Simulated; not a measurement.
# BNC3H6, r2SCAN: a self-consistent calculation at fixed positions

Program: an electronic-structure code (development build), plane waves with its own PAW datasets. The system is an isolated atom, molecule or cluster in a periodic box.

## Input

Lengths are in Å, energies in eV and positions fractional. Keys for the starting density, mixing and convergence are left out.

```yaml
crystal:
  lattice:
    - [14.285575, 0.0, 0.0]
    - [0.0, 15.117405, 0.0]
    - [0.0, 0.0, 17.73819]
  atoms:
    - { symbol: B, position: [0.531542382, 0.429337516, 0.487117524] }
    - { symbol: "N", position: [0.522590518, 0.396568666, 0.564188506] }
    - { symbol: C, position: [0.450545636, 0.427929319, 0.608869132] }
    - { symbol: C, position: [0.544361847, 0.46598799, 0.417624881] }
    - { symbol: C, position: [0.51278212, 0.556280277, 0.403367649] }
    - { symbol: H, position: [0.45261158, 0.395990516, 0.662516356] }
    - { symbol: H, position: [0.419048523, 0.481245611, 0.596400685] }
    - { symbol: H, position: [0.580951477, 0.426332718, 0.367967471] }
    - { symbol: H, position: [0.548743892, 0.604009484, 0.429367844] }
    - { symbol: H, position: [0.438057532, 0.564859801, 0.408936804] }
    - { symbol: H, position: [0.52100271, 0.575206423, 0.337483644] }
kpoints:
  mp_grid: { grid: [1, 1, 1], shift: [0.0, 0.0, 0.0] }
magnetization:
  spin_polarized: false
scf:
  occupations: { method: fermi_dirac }
  lower_state_search: "off"
hamiltonian:
  pseudopotentials: { kind: paw }
  xc: r2scan
basis:
  ecutwfc: 500
```

## Result

- Free energy: -1389.0318 eV per cell, -126.2756 eV per atom (its zero depends on the PAW datasets)
- Energy extrapolated to zero smearing: -1389.0318 eV per cell
- Valence electrons: 26
- k-points at the start of the run: 1
- Spin: not polarised

Electrons near each atom are the smooth valence density's integral over a sphere (radii in Å: B 1.15, N 1.02, C 1.06, H 0.66). The spheres may overlap, only waves up to 11 Å⁻¹ are summed, and the values aren't ionic charges.

| Atom | Electrons |
|---|---|
| B 1 | 3.71 |
| N 2 | 5.17 |
| C 3 | 4.63 |
| C 4 | 4.50 |
| C 5 | 4.71 |
| H 6 | 0.91 |
| H 7 | 1.08 |
| H 8 | 0.75 |
| H 9 | 1.00 |
| H 10 | 0.89 |
| H 11 | 0.76 |

Long-wave Fourier components of the smooth valence density, as its integral over the cell times exp(-iG·r), in electrons:

| h k l | d, Å | Re | Im |
|---|---|---|---|
| 0 0 1 | 17.738 | -21.4 | -1.16 |
| 0 1 0 | 15.117 | -22.7 | -5.20 |
| 1 0 0 | 14.286 | -24.5 | 1.33 |
| 0 1 1 | 11.506 | 22.3 | 6.00 |
| 0 1 -1 | 11.506 | 15.1 | 3.07 |
| 1 0 1 | 11.126 | 22.2 | -0.21 |
| 1 0 -1 | 11.126 | 18.2 | -2.47 |
| 1 1 0 | 10.383 | 21.5 | 3.73 |
| 1 -1 0 | 10.383 | 21.2 | -6.01 |
| 1 1 1 | 8.961 | -23.2 | -4.99 |
| 1 1 -1 | 8.961 | -12.6 | -1.23 |
| 1 -1 1 | 8.961 | -15.8 | 4.45 |
| 1 -1 -1 | 8.961 | -18.9 | 6.37 |
| 0 0 2 | 8.869 | 10.4 | 1.78 |

This state isn't known to be the ground state.
